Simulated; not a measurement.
# Si4Pt4La2, PBEsol: a self-consistent calculation at fixed positions

Program: an electronic-structure code (development build), plane waves with its own PAW datasets. The cell is disordered. It was generated, and needn't be a real material.

## Input

Lengths are in Å, energies in eV and positions fractional. Keys for the starting density, mixing and convergence are left out.

```yaml
crystal:
  lattice:
    - [6.752937, -0.616527, 0.289299]
    - [-0.664173, 5.468334, -0.068072]
    - [0.098688, 1.131577, 5.382133]
  atoms:
    - { symbol: Si, position: [0.59185, 0.763801, 0.793561] }
    - { symbol: Si, position: [0.75217, 0.147262, 0.386673] }
    - { symbol: Si, position: [0.256643, 0.710965, 0.172061] }
    - { symbol: Si, position: [0.714953, 0.294427, 0.81769] }
    - { symbol: Pt, position: [0.420464, 0.095227, 0.614237] }
    - { symbol: Pt, position: [0.580822, 0.683162, 0.317434] }
    - { symbol: Pt, position: [0.208905, 0.247427, 0.252875] }
    - { symbol: Pt, position: [0.941091, 0.777661, 0.429913] }
    - { symbol: La, position: [0.222536, 0.520169, 0.700131] }
    - { symbol: La, position: [0.975001, 0.93719, 0.903526] }
kpoints:
  mp_grid: { grid: [3, 4, 4], shift: [0.5, 0.0, 0.0] }
magnetization:
  spin_polarized: false
scf:
  occupations: { method: cold, width: 0.1297 }
  lower_state_search: "off"
hamiltonian:
  pseudopotentials: { kind: paw }
  xc: pbesol
basis:
  ecutwfc: 420
```

## Result

- Free energy: -64345.3435 eV per cell, -6434.5344 eV per atom (its zero depends on the PAW datasets)
- Energy extrapolated to zero smearing: -64345.3406 eV per cell
- Valence electrons: 110
- k-points at the start of the run: 26
- Spin: not polarised

Electrons near each atom are the smooth valence density's integral over a sphere (radii in Å: Si 1.40, Pt 1.40, La 1.40). The spheres may overlap, only waves up to 11 Å⁻¹ are summed, and the values aren't ionic charges.

| Atom | Electrons |
|---|---|
| Si 1 | 3.50 |
| Si 2 | 3.17 |
| Si 3 | 3.55 |
| Si 4 | 3.11 |
| Pt 5 | 17.16 |
| Pt 6 | 17.06 |
| Pt 7 | 16.99 |
| Pt 8 | 17.16 |
| La 9 | 8.48 |
| La 10 | 8.49 |

Long-wave Fourier components of the smooth valence density, as its integral over the cell times exp(-iG·r), in electrons:

| h k l | d, Å | Re | Im |
|---|---|---|---|
| 1 0 0 | 6.611 | -2.39 | -12.2 |
| 0 0 1 | 5.381 | -26.7 | -12.9 |
| 0 1 0 | 5.273 | 9.10 | 9.55 |
| 1 -1 0 | 4.659 | 26.1 | -4.97 |
| 1 0 1 | 4.357 | 7.78 | -4.21 |
| 0 1 1 | 4.219 | 3.90 | 0.41 |
| 1 0 -1 | 4.011 | 5.02 | 2.72 |
| 1 -1 -1 | 3.753 | -10.3 | 37.5 |
| 1 1 0 | 3.737 | -20.6 | 5.95 |
| 0 1 -1 | 3.433 | -9.20 | -14.8 |
| 1 1 1 | 3.389 | 1.35 | -0.42 |
| 1 -1 1 | 3.330 | 7.10 | -12.2 |
| 2 0 0 | 3.306 | 7.84 | 0.33 |
| 2 -1 0 | 3.132 | 10.3 | -6.57 |

This state isn't known to be the ground state.
